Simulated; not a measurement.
# Ge4Ag4Li8, PBE: a self-consistent calculation at fixed positions

Program: an electronic-structure code (development build), plane waves with its own PAW datasets. The cell is strained, with displaced atoms. It was generated, and needn't be a real material.

## Input

Lengths are in Å, energies in eV and positions fractional. Keys for the starting density, mixing and convergence are left out.

```yaml
crystal:
  lattice:
    - [4.351906, -0.059811, -0.027634]
    - [-2.227751, 3.781796, 0.048583]
    - [-2.281794, 1.409208, 14.921118]
  atoms:
    - { symbol: Ge, position: [0.20857, 0.728619, 0.839663] }
    - { symbol: Ge, position: [0.71609, 0.255554, 0.163104] }
    - { symbol: Ge, position: [0.483825, 0.444451, 0.600049] }
    - { symbol: Ge, position: [0.477657, 0.526546, 0.403488] }
    - { symbol: Ag, position: [0.927419, 0.99895, 0.891346] }
    - { symbol: Ag, position: [0.003345, 0.894622, 0.101131] }
    - { symbol: Ag, position: [0.154413, 0.8083, 0.654524] }
    - { symbol: Ag, position: [0.799485, 0.260617, 0.351066] }
    - { symbol: Li, position: [0.59632, 0.402175, 0.792171] }
    - { symbol: Li, position: [0.415196, 0.608665, 0.208068] }
    - { symbol: Li, position: [0.007053, 0.142578, 0.698973] }
    - { symbol: Li, position: [0.014536, 0.82355, 0.291934] }
    - { symbol: Li, position: [0.089114, 0.862691, 0.476313] }
    - { symbol: Li, position: [0.806642, 0.125554, 0.52381] }
    - { symbol: Li, position: [0.34676, 0.642075, 0.027131] }
    - { symbol: Li, position: [0.688369, 0.343084, 0.964822] }
kpoints:
  mp_grid: { grid: [5, 5, 2], shift: [0.5, 0.0, 0.0] }
magnetization:
  spin_polarized: false
scf:
  occupations: { method: fermi_dirac }
  lower_state_search: "off"
hamiltonian:
  pseudopotentials: { kind: paw }
  xc: pbe
basis:
  ecutwfc: 420
```

## Result

- Free energy: -49182.3972 eV per cell, -3073.8998 eV per atom (its zero depends on the PAW datasets)
- Energy extrapolated to zero smearing: -49182.3341 eV per cell
- Valence electrons: 156
- k-points at the start of the run: 26
- Spin: not polarised

Electrons near each atom are the smooth valence density's integral over a sphere (radii in Å: Ge 1.40, Ag 1.40, Li 1.40). The spheres may overlap, only waves up to 11 Å⁻¹ are summed, and the values aren't ionic charges.

| Atom | Electrons |
|---|---|
| Ge 1 | 13.07 |
| Ge 2 | 12.97 |
| Ge 3 | 13.03 |
| Ge 4 | 12.99 |
| Ag 5 | 18.22 |
| Ag 6 | 18.15 |
| Ag 7 | 18.29 |
| Ag 8 | 18.27 |
| Li 9 | 2.96 |
| Li 10 | 2.90 |
| Li 11 | 3.33 |
| Li 12 | 3.04 |
| Li 13 | 2.93 |
| Li 14 | 2.87 |
| Li 15 | 2.76 |
| Li 16 | 2.78 |

Long-wave Fourier components of the smooth valence density, as the integral over the cell of the density times exp(-iG·r), in electrons:

| h k l | d, Å | Re | Im |
|---|---|---|---|
| 0 0 1 | 14.893 | -0.24 | 1.30 |
| 0 0 2 | 7.447 | -4.85 | 0.83 |
| 0 0 3 | 4.964 | 0.91 | -1.52 |
| 1 -1 -1 | 3.801 | -3.70 | -6.59 |
| 1 -1 0 | 3.743 | 2.85 | -14.9 |
| 0 1 0 | 3.732 | 6.62 | 6.43 |
| 0 0 4 | 3.723 | -67.6 | 0.91 |
| 0 1 1 | 3.709 | 1.58 | 16.5 |
| 1 0 0 | 3.706 | 20.1 | 6.33 |
| 1 0 -1 | 3.670 | -5.21 | -2.02 |
| 1 -1 -2 | 3.627 | 52.9 | 9.33 |
| 0 1 -1 | 3.537 | 51.5 | 2.74 |
| 1 0 1 | 3.527 | 55.0 | 11.3 |
| 0 1 2 | 3.480 | 9.50 | -2.63 |

This state isn't known to be the ground state.
